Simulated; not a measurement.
# Ir3EuGa2, a composed functional: a self-consistent calculation at fixed positions

Program: an electronic-structure code (development build), plane waves with its own PAW datasets. The cell is a known structure type with other elements put in, at an estimated volume. It was generated, and needn't be a real material.

## Input

Lengths are in Å, energies in eV and positions fractional. Keys for the starting density, mixing and convergence are left out.

```yaml
crystal:
  lattice:
    - [5.635577, 0.0, 0.0]
    - [-2.817789, 4.880557, 0.0]
    - [0.0, 0.0, 3.939277]
  atoms:
    - { symbol: Ir, position: [0.5, 0.0, 0.5] }
    - { symbol: Ir, position: [0.5, 0.5, 0.5] }
    - { symbol: Ir, position: [0.0, 0.5, 0.5] }
    - { symbol: Eu, position: [0.0, 0.0, 0.0] }
    - { symbol: Ga, position: [0.3333, 0.6667, 0.0] }
    - { symbol: Ga, position: [0.6666, 0.3333, 0.0] }
kpoints:
  mp_grid: { grid: [4, 4, 5], shift: [0.0, 0.0, 0.0] }
magnetization:
  spin_polarized: false
scf:
  occupations: { method: fermi_dirac }
  lower_state_search: standard
hamiltonian:
  pseudopotentials: { kind: paw }
  xc: { exchange: r2scan, correlation: pbe }
basis:
  ecutwfc: 500
```

## Result

- Free energy: -52195.0355 eV per cell, -8699.1726 eV per atom (its zero depends on the PAW datasets)
- Energy extrapolated to zero smearing: -52194.9452 eV per cell
- Valence electrons: 94
- k-points at the start of the run: 21
- Spin: not polarised

Electrons near each atom are the smooth valence density's integral over a sphere (radii in Å: Ir 1.40, Eu 1.40, Ga 1.40). The spheres may overlap, only waves up to 11 Å⁻¹ are summed, and the values aren't ionic charges.

| Atom | Electrons |
|---|---|
| Ir 1 | 16.09 |
| Ir 2 | 16.09 |
| Ir 3 | 16.09 |
| Eu 4 | 14.59 |
| Ga 5 | 12.48 |
| Ga 6 | 12.48 |

Long-wave Fourier components of the smooth valence density, as its integral over the cell times exp(-iG·r), in electrons:

| h k l | d, Å | Re | Im |
|---|---|---|---|
| 0 1 0 | 4.881 | -11.7 | 0.00 |
| 1 -1 0 | 4.881 | -11.7 | 0.00 |
| 1 0 0 | 4.881 | -11.7 | 0.00 |
| 0 0 1 | 3.939 | -4.84 | 0.00 |
| 0 1 1 | 3.065 | 10.7 | 0.00 |
| 0 1 -1 | 3.065 | 10.7 | 0.00 |
| 1 -1 1 | 3.065 | 10.7 | 0.00 |
| 1 -1 -1 | 3.065 | 10.7 | 0.00 |
| 1 0 1 | 3.065 | 10.7 | 0.00 |
| 1 0 -1 | 3.065 | 10.7 | 0.00 |
| 1 1 0 | 2.818 | 17.0 | 0.01 |
| 1 -2 0 | 2.818 | 17.0 | 0.01 |
| 2 -1 0 | 2.818 | 17.0 | 0.01 |
| 0 2 0 | 2.440 | 23.1 | 0.00 |

This state isn't known to be the ground state.
